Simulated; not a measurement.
# Ru4Ho2, revPBE: a self-consistent calculation at fixed positions

Program: an electronic-structure code (development build), plane waves with its own PAW datasets. The cell is a known structure type with other elements put in, at an estimated volume. It was generated, and needn't be a real material.

## Input

Lengths are in Å, energies in eV and positions fractional. Keys for the starting density, mixing and convergence are left out.

```yaml
crystal:
  lattice:
    - [0.0, 3.82052702, 3.82052702]
    - [3.82052702, 0.0, 3.82052702]
    - [3.82052702, 3.82052702, 0.0]
  atoms:
    - { symbol: Ru, position: [0.625, 0.625, 0.625] }
    - { symbol: Ru, position: [0.125, 0.625, 0.625] }
    - { symbol: Ru, position: [0.625, 0.625, 0.125] }
    - { symbol: Ru, position: [0.625, 0.125, 0.625] }
    - { symbol: Ho, position: [0.0, 0.0, 0.0] }
    - { symbol: Ho, position: [0.25, 0.25, 0.25] }
kpoints:
  mp_grid: { grid: [4, 4, 4], shift: [0.0, 0.0, 0.0] }
magnetization:
  spin_polarized: false
scf:
  occupations: { method: fermi_dirac }
  lower_state_search: "off"
hamiltonian:
  pseudopotentials: { kind: paw }
  xc: revpbe
basis:
  ecutwfc: 420
```

## Result

- Free energy: -46186.7680 eV per cell, -7697.7947 eV per atom (its zero depends on the PAW datasets)
- Energy extrapolated to zero smearing: -46186.0577 eV per cell
- Valence electrons: 106
- k-points at the start of the run: 8
- Spin: not polarised

Electrons near each atom are the smooth valence density's integral over a sphere (radii in Å: Ru 1.40, Ho 1.40). The spheres may overlap, only waves up to 11 Å⁻¹ are summed, and the values aren't ionic charges.

| Atom | Electrons |
|---|---|
| Ru 1 | 15.14 |
| Ru 2 | 15.14 |
| Ru 3 | 15.14 |
| Ru 4 | 15.14 |
| Ho 5 | 19.00 |
| Ho 6 | 19.00 |

Long-wave Fourier components of the smooth valence density, as the integral over the cell of the density times exp(-iG·r), in electrons:

| h k l | d, Å | Re | Im |
|---|---|---|---|
| 0 1 0 | 4.412 | -0.99 | 0.99 |
| 1 0 0 | 4.412 | -0.99 | 0.99 |
| 1 1 1 | 4.412 | -0.99 | -0.99 |
| 0 0 1 | 4.412 | -0.99 | 0.99 |
| 0 1 -1 | 2.701 | 25.0 | 0.00 |
| 1 0 -1 | 2.701 | 25.0 | 0.00 |
| 1 1 2 | 2.701 | 25.0 | 0.00 |
| 1 2 1 | 2.701 | 25.0 | 0.00 |
| 1 -1 0 | 2.701 | 25.0 | 0.00 |
| 2 1 1 | 2.701 | 25.0 | 0.00 |
| 0 2 1 | 2.304 | 21.1 | 21.1 |
| 1 2 2 | 2.304 | 21.1 | -21.1 |
| 2 0 1 | 2.304 | 21.1 | 21.1 |
| 2 1 2 | 2.304 | 21.1 | -21.1 |

This state isn't known to be the ground state. Spin polarisation was switched off, and a magnetic state may lie much lower.
